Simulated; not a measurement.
# Bi4O6, a composed functional: a self-consistent calculation at fixed positions

Program: an electronic-structure code (development build), plane waves with its own PAW datasets. The cell matches entry 1537009 of the Crystallography Open Database, at 1.028 times its volume per atom.

## Input

Lengths are in Å, energies in eV and positions fractional. Keys for the starting density, mixing and convergence are left out.

```yaml
crystal:
  lattice:
    - [5.500473, 0.0, 0.0]
    - [0.0, 5.500473, 0.0]
    - [0.0, 0.0, 5.500473]
  atoms:
    - { symbol: Bi, position: [0.75, 0.75, 0.75] }
    - { symbol: Bi, position: [0.75, 0.25, 0.25] }
    - { symbol: Bi, position: [0.25, 0.25, 0.75] }
    - { symbol: Bi, position: [0.25, 0.75, 0.25] }
    - { symbol: O, position: [0.0, 0.5, 0.5] }
    - { symbol: O, position: [0.0, 0.5, 0.0] }
    - { symbol: O, position: [0.5, 0.0, 0.5] }
    - { symbol: O, position: [0.0, 0.0, 0.5] }
    - { symbol: O, position: [0.5, 0.0, 0.0] }
    - { symbol: O, position: [0.5, 0.5, 0.0] }
kpoints:
  mp_grid: { grid: [2, 2, 2], shift: [0, 0, 0] }
magnetization:
  spin_polarized: false
scf:
  occupations: { method: fermi_dirac }
hamiltonian:
  pseudopotentials: { kind: paw }
  xc:
    exchange: pbe
    correlation: pbe
    exx: { coeff: 0.457, omega: 0.301 }
basis:
  ecutwfc: 420
```

## Result

The hybrid ran on the mesh above. Its free energy and density were then corrected to a 3×3×3 mesh, by adding the change that a PBE run showed between the two meshes.

- Free energy: -53005.9799 eV per cell, -5300.5980 eV per atom (its zero depends on the PAW datasets)
- Valence electrons: 96
- k-points at the start of the run: 4
- Spin: not polarised

Electrons near each atom are the smooth valence density's integral over a sphere (radii in Å: Bi 1.40, O 0.95). The spheres may overlap, only waves up to 11 Å⁻¹ are summed, and the values aren't ionic charges.

| Atom | Electrons |
|---|---|
| Bi 1 | 12.54 |
| Bi 2 | 12.54 |
| Bi 3 | 12.54 |
| Bi 4 | 12.54 |
| O 5 | 5.68 |
| O 6 | 5.68 |
| O 7 | 5.68 |
| O 8 | 5.68 |
| O 9 | 5.68 |
| O 10 | 5.68 |

Long-wave Fourier components of the smooth valence density, as the integral over the cell of the density times exp(-iG·r), in electrons:

| h k l | d, Å | Re | Im |
|---|---|---|---|
| 0 1 1 | 3.889 | -10.6 | 0.00 |
| 0 1 -1 | 3.889 | -10.6 | 0.00 |
| 1 0 1 | 3.889 | -10.6 | 0.00 |
| 1 0 -1 | 3.889 | -10.6 | 0.00 |
| 1 1 0 | 3.889 | -10.6 | 0.00 |
| 1 -1 0 | 3.889 | -10.6 | 0.00 |
| 1 1 1 | 3.176 | 0.00 | -33.2 |
| 1 1 -1 | 3.176 | 0.00 | 33.2 |
| 1 -1 1 | 3.176 | 0.00 | 33.2 |
| 1 -1 -1 | 3.176 | 0.00 | -33.2 |
| 0 0 2 | 2.750 | -2.81 | 0.00 |
| 0 2 0 | 2.750 | -2.81 | 0.00 |
| 2 0 0 | 2.750 | -2.81 | 0.00 |
| 1 1 2 | 2.246 | -7.00 | 0.00 |

This state isn't known to be the ground state.
